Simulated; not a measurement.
# GdAl, PBE +U with spin-orbit coupling: a self-consistent calculation at fixed positions

Program: an electronic-structure code (development build), plane waves with its own PAW datasets. The cell is a known structure type with other elements put in, at an estimated volume. It was generated, and needn't be a real material.

## Input

Lengths are in Å, energies in eV and positions fractional. Keys for the starting density, mixing and convergence are left out.

```yaml
crystal:
  lattice:
    - [3.663484, 0.0, 0.0]
    - [0.0, 3.663484, 0.0]
    - [0.0, 0.0, 3.663484]
  atoms:
    - { symbol: Gd, position: [0.5, 0.5, 0.5], spin: 7, spin_axis: [-0.80487, -0.08286, -0.58764] }
    - { symbol: Al, position: [0.0, 0.0, 0.0] }
kpoints:
  mp_grid: { grid: [5, 5, 5], shift: [0.0, 0.0, 0.0] }
magnetization:
  noncollinear: true
  spin_orbit: true
scf:
  occupations: { method: cold, width: 0.097 }
hamiltonian:
  pseudopotentials: { kind: paw_fr }
  xc: pbe
  hubbard:
    projectors: all-electron-ortho-atomic
    sites: [{ species: Gd, l: f, u_eff: 6.15 }]
basis:
  ecutwfc: 420
```

## Result

- Free energy: -9880.4159 eV per cell, -4940.2080 eV per atom (its zero depends on the PAW datasets)
- Energy extrapolated to zero smearing: -9880.4162 eV per cell
- Valence electrons: 21
- k-points at the start of the run: 63
- Spin: spinor wavefunctions
- Total spin moment of the cell: about (-5.6, -0.6, -4.1) μB

Electrons near each atom are the smooth valence density's integral over a sphere (radii in Å: Gd 1.40, Al 1.40). The spheres may overlap, only waves up to 11 Å⁻¹ are summed, and the values aren't ionic charges. The spin moments are the program's own, under a smooth weight round each atom that overlaps its neighbours', so an atom can show some of a neighbour's spin and they needn't add up to the total.

| Atom | Electrons | Spin moment (x, y, z), μB |
|---|---|---|
| Gd 1 | 15.71 | -5.40, -0.56, -3.94 |
| Al 2 | 1.97 | 0.06, 0.01, 0.04 |

Eigenvalues of the Hubbard occupation matrices (spin and orbital together):

- Gd 1 4f: 0.00 0.00 0.00 0.00 0.00 0.00 0.01 1.00 1.00 1.00 1.00 1.00 1.00 1.00

Long-wave Fourier components of the smooth valence density, as its integral over the cell times exp(-iG·r), in electrons:

| h k l | d, Å | Re | Im |
|---|---|---|---|
| 0 0 1 | 3.663 | -11.1 | 0.00 |
| 0 1 0 | 3.663 | -11.1 | 0.00 |
| 1 0 0 | 3.663 | -11.1 | 0.00 |
| 0 1 1 | 2.591 | 9.14 | 0.00 |
| 0 1 -1 | 2.591 | 9.14 | 0.00 |
| 1 0 1 | 2.591 | 9.14 | 0.00 |
| 1 0 -1 | 2.591 | 9.14 | 0.00 |
| 1 1 0 | 2.591 | 9.14 | 0.00 |
| 1 -1 0 | 2.591 | 9.14 | 0.00 |
| 1 1 1 | 2.115 | -7.25 | 0.00 |
| 1 1 -1 | 2.115 | -7.25 | 0.00 |
| 1 -1 1 | 2.115 | -7.25 | 0.00 |
| 1 -1 -1 | 2.115 | -7.25 | 0.00 |
| 0 0 2 | 1.832 | 5.53 | 0.00 |

This state isn't known to be the ground state.
